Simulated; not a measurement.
# Ti2K2S4, r2SCAN with spin-orbit coupling: a self-consistent calculation at fixed positions

Program: an electronic-structure code (development build), plane waves with its own PAW datasets. The cell is a known structure type with other elements put in, at an estimated volume. It was generated, and needn't be a real material.

## Input

Lengths are in Å, energies in eV and positions fractional. Keys for the starting density, mixing and convergence are left out.

```yaml
crystal:
  lattice:
    - [3.548238, 5.676078, 0.0]
    - [3.548238, -5.676078, 0.0]
    - [2.13282, 0.0, -4.97624]
  atoms:
    - { symbol: Ti, position: [0.002, 0.998, 0.75], spin: 1, spin_axis: [0.39394, 0.0, -0.91914] }
    - { symbol: Ti, position: [0.998, 0.002, 0.25], spin: 1, spin_axis: [0.39394, 0.0, -0.91914] }
    - { symbol: K, position: [0.359, 0.641, 0.75] }
    - { symbol: K, position: [0.641, 0.359, 0.25] }
    - { symbol: S, position: [0.295, 0.077, 0.877] }
    - { symbol: S, position: [0.923, 0.705, 0.623] }
    - { symbol: S, position: [0.705, 0.923, 0.123] }
    - { symbol: S, position: [0.077, 0.295, 0.377] }
kpoints:
  mp_grid: { grid: [3, 3, 4], shift: [0.0, 0.0, 0.0] }
magnetization:
  noncollinear: true
  spin_orbit: true
scf:
  occupations: { method: fermi_dirac }
hamiltonian:
  pseudopotentials: { kind: paw_fr }
  xc: r2scan
basis:
  ecutwfc: 500
```

## Result

- Free energy: -11723.8955 eV per cell, -1465.4869 eV per atom (its zero depends on the PAW datasets)
- Energy extrapolated to zero smearing: -11723.8838 eV per cell
- Valence electrons: 66
- k-points at the start of the run: 14
- Spin: spinor wavefunctions
- Total spin moment of the cell: about (0.8, 0.0, -1.8) μB

Electrons near each atom are the smooth valence density's integral over a sphere (radii in Å: Ti 1.40, K 1.40, S 1.32). The spheres may overlap, only waves up to 11 Å⁻¹ are summed, and the values aren't ionic charges. The spin moments are the program's own, under a smooth weight round each atom that overlaps its neighbours', so an atom can show some of a neighbour's spin and they needn't add up to the total.

| Atom | Electrons | Spin moment (x, y, z), μB |
|---|---|---|
| Ti 1 | 11.81 | 0.27, 0.00, -0.63 |
| Ti 2 | 11.81 | 0.27, 0.00, -0.63 |
| K 3 | 7.82 | 0.00, 0.00, 0.00 |
| K 4 | 7.82 | 0.00, 0.00, 0.00 |
| S 5 | 5.61 | 0.02, 0.00, -0.04 |
| S 6 | 5.61 | 0.02, 0.00, -0.04 |
| S 7 | 5.61 | 0.02, 0.00, -0.04 |
| S 8 | 5.61 | 0.02, 0.00, -0.04 |

Long-wave Fourier components of the smooth valence density, as the integral over the cell of the density times exp(-iG·r), in electrons:

| h k l | d, Å | Re | Im |
|---|---|---|---|
| 1 -1 0 | 5.676 | 21.3 | 0.00 |
| 0 1 0 | 5.655 | 17.0 | 0.00 |
| 1 0 0 | 5.655 | 17.0 | 0.00 |
| 0 1 1 | 4.594 | -6.29 | 0.00 |
| 1 0 1 | 4.594 | 6.29 | 0.00 |
| 1 -1 1 | 3.742 | -1.22 | 0.00 |
| 1 -1 -1 | 3.742 | 1.22 | 0.00 |
| 1 -2 0 | 3.273 | 23.0 | 0.00 |
| 2 -1 0 | 3.273 | 23.0 | 0.00 |
| 1 1 0 | 3.261 | 18.0 | 0.00 |
| 0 1 -1 | 3.229 | 15.7 | 0.00 |
| 1 0 -1 | 3.229 | -15.7 | 0.00 |
| 1 -2 -1 | 3.023 | -1.69 | 0.00 |
| 2 -1 1 | 3.023 | 1.69 | 0.00 |

This state isn't known to be the ground state.
